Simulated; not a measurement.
# PtSnHf, r2SCAN: a self-consistent calculation at fixed positions

Program: an electronic-structure code (development build), plane waves with its own PAW datasets. The cell matches entry 1522662 of the Crystallography Open Database, at 1.010 times its volume per atom.

## Input

Lengths are in Å, energies in eV and positions fractional. Keys for the starting density, mixing and convergence are left out.

```yaml
crystal:
  lattice:
    - [0.0, 3.165437, 3.165437]
    - [3.165437, 0.0, 3.165437]
    - [3.165437, 3.165437, 0.0]
  atoms:
    - { symbol: Pt, position: [0.5, 0.5, 0.5] }
    - { symbol: Sn, position: [0.0, 0.0, 0.0] }
    - { symbol: Hf, position: [0.25, 0.25, 0.25] }
kpoints:
  mp_grid: { grid: [5, 5, 5], shift: [0.0, 0.0, 0.0] }
magnetization:
  spin_polarized: false
scf:
  occupations: { method: fermi_dirac }
  lower_state_search: "off"
hamiltonian:
  pseudopotentials: { kind: paw }
  xc: r2scan
basis:
  ecutwfc: 500
```

## Result

- Free energy: -34309.2501 eV per cell, -11436.4167 eV per atom (its zero depends on the PAW datasets)
- Energy extrapolated to zero smearing: -34309.2265 eV per cell
- Valence electrons: 58
- k-points at the start of the run: 10
- Spin: not polarised

Electrons near each atom are the smooth valence density's integral over a sphere (radii in Å: Pt 1.40, Sn 1.40, Hf 1.40). The spheres may overlap, only waves up to 11 Å⁻¹ are summed, and the values aren't ionic charges.

| Atom | Electrons |
|---|---|
| Pt 1 | 17.08 |
| Sn 2 | 12.53 |
| Hf 3 | 24.22 |

Long-wave Fourier components of the smooth valence density, as its integral over the cell times exp(-iG·r), in electrons:

| h k l | d, Å | Re | Im |
|---|---|---|---|
| 0 1 0 | 3.655 | -3.23 | -19.4 |
| 1 0 0 | 3.655 | -3.23 | -19.4 |
| 1 1 1 | 3.655 | -3.23 | 19.4 |
| 0 0 1 | 3.655 | -3.23 | -19.4 |
| 0 1 1 | 3.165 | 1.95 | 0.00 |
| 1 0 1 | 3.165 | 1.95 | 0.00 |
| 1 1 0 | 3.165 | 1.95 | 0.00 |
| 1 -1 0 | 2.238 | 27.4 | 0.00 |
| 0 1 -1 | 2.238 | 27.4 | 0.00 |
| 1 0 -1 | 2.238 | 27.4 | 0.00 |
| 1 2 1 | 2.238 | 27.4 | 0.00 |
| 2 1 1 | 2.238 | 27.4 | 0.00 |
| 1 1 2 | 2.238 | 27.4 | 0.00 |
| 0 2 1 | 1.909 | -0.94 | 11.4 |

This state isn't known to be the ground state.
